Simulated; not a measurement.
# Bi2O4Br2Sr2, r2SCAN: a self-consistent calculation at fixed positions

Program: an electronic-structure code (development build), plane waves with its own PAW datasets. The cell is strained, with displaced atoms. It was generated, and needn't be a real material.

## Input

Lengths are in Å, energies in eV and positions fractional. Keys for the starting density, mixing and convergence are left out.

```yaml
crystal:
  lattice:
    - [5.729058, 0.024676, -0.004667]
    - [2.837095, -6.341637, 0.034187]
    - [0.004568, 0.032156, -5.601541]
  atoms:
    - { symbol: Bi, position: [0.061735, 0.830668, 0.762023] }
    - { symbol: Bi, position: [0.901208, 0.172419, 0.289538] }
    - { symbol: O, position: [0.284563, 0.005215, 0.97309] }
    - { symbol: O, position: [0.764937, 0.968787, 0.470551] }
    - { symbol: O, position: [0.795922, 0.99481, 0.972422] }
    - { symbol: O, position: [0.243836, 0.008696, 0.534938] }
    - { symbol: Br, position: [0.769139, 0.491165, 0.734942] }
    - { symbol: Br, position: [0.260081, 0.468054, 0.223865] }
    - { symbol: Sr, position: [0.404333, 0.214143, 0.749287] }
    - { symbol: Sr, position: [0.604084, 0.788113, 0.246311] }
kpoints:
  mp_grid: { grid: [4, 3, 3], shift: [0.0, 0.5, 0.0] }
magnetization:
  spin_polarized: false
scf:
  occupations: { method: fermi_dirac }
  lower_state_search: "off"
hamiltonian:
  pseudopotentials: { kind: paw }
  xc: r2scan
basis:
  ecutwfc: 500
```

## Result

- Free energy: -39801.1607 eV per cell, -3980.1161 eV per atom (its zero depends on the PAW datasets)
- Energy extrapolated to zero smearing: -39801.1607 eV per cell
- Valence electrons: 88
- k-points at the start of the run: 19
- Spin: not polarised

Electrons near each atom are the smooth valence density's integral over a sphere (radii in Å: Bi 1.40, O 0.95, Br 1.40, Sr 1.40). The spheres may overlap, only waves up to 11 Å⁻¹ are summed, and the values aren't ionic charges.

| Atom | Electrons |
|---|---|
| Bi 1 | 13.00 |
| Bi 2 | 12.65 |
| O 3 | 5.64 |
| O 4 | 5.74 |
| O 5 | 5.81 |
| O 6 | 5.66 |
| Br 7 | 6.14 |
| Br 8 | 6.13 |
| Sr 9 | 8.20 |
| Sr 10 | 8.14 |

Long-wave Fourier components of the smooth valence density, as the integral over the cell of the density times exp(-iG·r), in electrons:

| h k l | d, Å | Re | Im |
|---|---|---|---|
| 0 1 0 | 6.354 | 27.1 | -0.81 |
| 0 0 1 | 5.601 | -1.38 | 2.58 |
| 1 0 0 | 5.240 | 9.65 | 2.30 |
| 1 1 0 | 5.206 | 6.52 | 2.27 |
| 0 1 -1 | 4.226 | 4.96 | 0.09 |
| 0 1 1 | 4.178 | -6.61 | 4.22 |
| 1 0 1 | 3.838 | 8.26 | -0.89 |
| 1 1 -1 | 3.820 | 6.72 | 2.58 |
| 1 0 -1 | 3.815 | -11.8 | -4.62 |
| 1 1 1 | 3.807 | -8.89 | 2.17 |
| 1 -1 0 | 3.420 | 6.58 | -0.58 |
| 1 2 0 | 3.392 | 2.51 | -0.32 |
| 0 2 0 | 3.177 | 6.49 | 3.19 |
| 1 -1 1 | 2.932 | 29.9 | -1.17 |

This state isn't known to be the ground state.
